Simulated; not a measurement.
# CuC2N2S2, PBE with spin-orbit coupling: a self-consistent calculation at fixed positions

Program: an electronic-structure code (development build), plane waves with its own PAW datasets. The cell is strained, with displaced atoms. It was generated, and needn't be a real material.

## Input

Lengths are in Å, energies in eV and positions fractional. Keys for the starting density, mixing and convergence are left out.

```yaml
crystal:
  lattice:
    - [3.943158, 0.011954, -0.0099]
    - [1.687887, 5.176649, -0.012749]
    - [0.513218, 1.093548, 6.012675]
  atoms:
    - { symbol: Cu, position: [0.005591, 0.990722, 0.995999], spin: 1, spin_axis: [0.08368, 0.17831, 0.98041] }
    - { symbol: C, position: [0.219886, 0.519232, 0.795592] }
    - { symbol: C, position: [0.777406, 0.478684, 0.20798] }
    - { symbol: "N", position: [0.826134, 0.28199, 0.160924] }
    - { symbol: "N", position: [0.155869, 0.730531, 0.838411] }
    - { symbol: S, position: [0.328381, 0.228036, 0.71632] }
    - { symbol: S, position: [0.669601, 0.780567, 0.272242] }
kpoints:
  mp_grid: { grid: [5, 4, 3], shift: [0.0, 0.5, 0.5] }
magnetization:
  noncollinear: true
  spin_orbit: true
scf:
  occupations: { method: fermi_dirac }
hamiltonian:
  pseudopotentials: { kind: paw_fr }
  xc: pbe
basis:
  ecutwfc: 420
```

## Result

- Free energy: -9697.1753 eV per cell, -1385.3108 eV per atom (its zero depends on the PAW datasets)
- Energy extrapolated to zero smearing: -9697.1414 eV per cell
- Valence electrons: 49
- k-points at the start of the run: 60
- Spin: spinor wavefunctions, with every site's spin moment under 0.01 μB

Electrons near each atom are the smooth valence density's integral over a sphere (radii in Å: Cu 1.40, C 1.06, N 1.02, S 1.32). The spheres may overlap, only waves up to 11 Å⁻¹ are summed, and the values aren't ionic charges.

| Atom | Electrons |
|---|---|
| Cu 1 | 18.97 |
| C 2 | 4.79 |
| C 3 | 5.00 |
| N 4 | 5.47 |
| N 5 | 5.43 |
| S 6 | 5.57 |
| S 7 | 5.56 |

Long-wave Fourier components of the smooth valence density, as the integral over the cell of the density times exp(-iG·r), in electrons:

| h k l | d, Å | Re | Im |
|---|---|---|---|
| 0 0 1 | 6.016 | 22.4 | 0.38 |
| 0 1 0 | 5.090 | 10.7 | 0.98 |
| 0 1 1 | 4.277 | 13.9 | 1.73 |
| 1 0 0 | 3.744 | 17.4 | -0.32 |
| 0 1 -1 | 3.585 | 13.8 | 0.68 |
| 1 1 0 | 3.579 | 14.8 | 0.58 |
| 1 1 1 | 3.295 | 8.31 | 0.66 |
| 1 0 1 | 3.212 | 31.9 | 0.48 |
| 1 0 -1 | 3.147 | 2.95 | -1.01 |
| 0 0 2 | 3.008 | 2.94 | 0.44 |
| 1 1 -1 | 2.896 | 26.8 | 0.04 |
| 0 1 2 | 2.817 | 9.77 | 1.61 |
| 1 -1 0 | 2.655 | 10.1 | -1.72 |
| 0 2 0 | 2.545 | 7.53 | 2.29 |

This state isn't known to be the ground state.
